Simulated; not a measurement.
# CrO3Sr, PBE +U: a self-consistent calculation at fixed positions

Program: an electronic-structure code (development build), plane waves with its own PAW datasets. The cell is a known structure type with other elements put in, at an estimated volume. It was generated, and needn't be a real material.

## Input

Lengths are in Å, energies in eV and positions fractional. Keys for the starting density, mixing and convergence are left out.

```yaml
crystal:
  lattice:
    - [3.80238182, 0.0, 0.0]
    - [0.0, 3.80238182, 0.0]
    - [0.0, 0.0, 3.80238182]
  atoms:
    - { symbol: Cr, position: [0.0, 0.0, 0.0], spin: -0.3 }
    - { symbol: O, position: [0.5, 0.0, 0.0], spin: 0.6 }
    - { symbol: O, position: [0.0, 0.5, 0.0], spin: 0.6 }
    - { symbol: O, position: [0.0, 0.0, 0.5], spin: 0.6 }
    - { symbol: Sr, position: [0.5, 0.5, 0.5], spin: 0.6 }
kpoints:
  mp_grid: { grid: [5, 5, 5], shift: [0.0, 0.0, 0.0] }
magnetization:
  spin_polarized: true
scf:
  occupations: { method: fermi_dirac }
hamiltonian:
  pseudopotentials: { kind: paw }
  xc: pbe
  hubbard:
    projectors: all-electron-ortho-atomic
    sites: [{ species: Cr, l: d, u_eff: 4.34 }]
basis:
  ecutwfc: 420
```

## Result

- Free energy: -8624.8622 eV per cell, -1724.9724 eV per atom (its zero depends on the PAW datasets)
- Valence electrons: 42
- Spin: collinear
- Total spin moment of the cell: about -2.0 μB

Electrons near each atom are the smooth valence density's integral over a sphere (radii in Å: Cr 1.40, O 0.95, Sr 1.40). The spheres may overlap, only waves up to 11 Å⁻¹ are summed, and the values aren't ionic charges. The spin moments are the program's own, from other spheres that don't overlap.

| Atom | Electrons | Spin moment, μB |
|---|---|---|
| Cr 1 | 14.77 | -1.93 |
| O 2 | 5.75 | 0.12 |
| O 3 | 5.75 | 0.12 |
| O 4 | 5.75 | 0.12 |
| Sr 5 | 8.12 | 0.00 |

Eigenvalues of the Hubbard occupation matrices (spin up; spin down):

- Cr 1 3d: 0.14 0.14 0.14 0.29 0.29; 0.37 0.37 0.87 0.87 0.87

Long-wave Fourier components of the smooth valence density, as its integral over the cell times exp(-iG·r), in electrons:

| h k l | d, Å | Re | Im |
|---|---|---|---|
| 0 0 1 | 3.802 | 9.61 | 0.00 |
| 0 1 0 | 3.802 | 9.61 | 0.00 |
| 1 0 0 | 3.802 | 9.61 | 0.00 |
| 0 1 1 | 2.689 | 8.37 | 0.00 |
| 0 1 -1 | 2.689 | 8.37 | 0.00 |
| 1 0 1 | 2.689 | 8.37 | 0.00 |
| 1 0 -1 | 2.689 | 8.37 | 0.00 |
| 1 1 0 | 2.689 | 8.37 | 0.00 |
| 1 -1 0 | 2.689 | 8.37 | 0.00 |
| 1 1 1 | 2.195 | -5.93 | 0.00 |
| 1 1 -1 | 2.195 | -5.93 | 0.00 |
| 1 -1 1 | 2.195 | -5.93 | 0.00 |
| 1 -1 -1 | 2.195 | -5.93 | 0.00 |
| 0 0 2 | 1.901 | 16.6 | 0.00 |

This state isn't known to be the ground state.
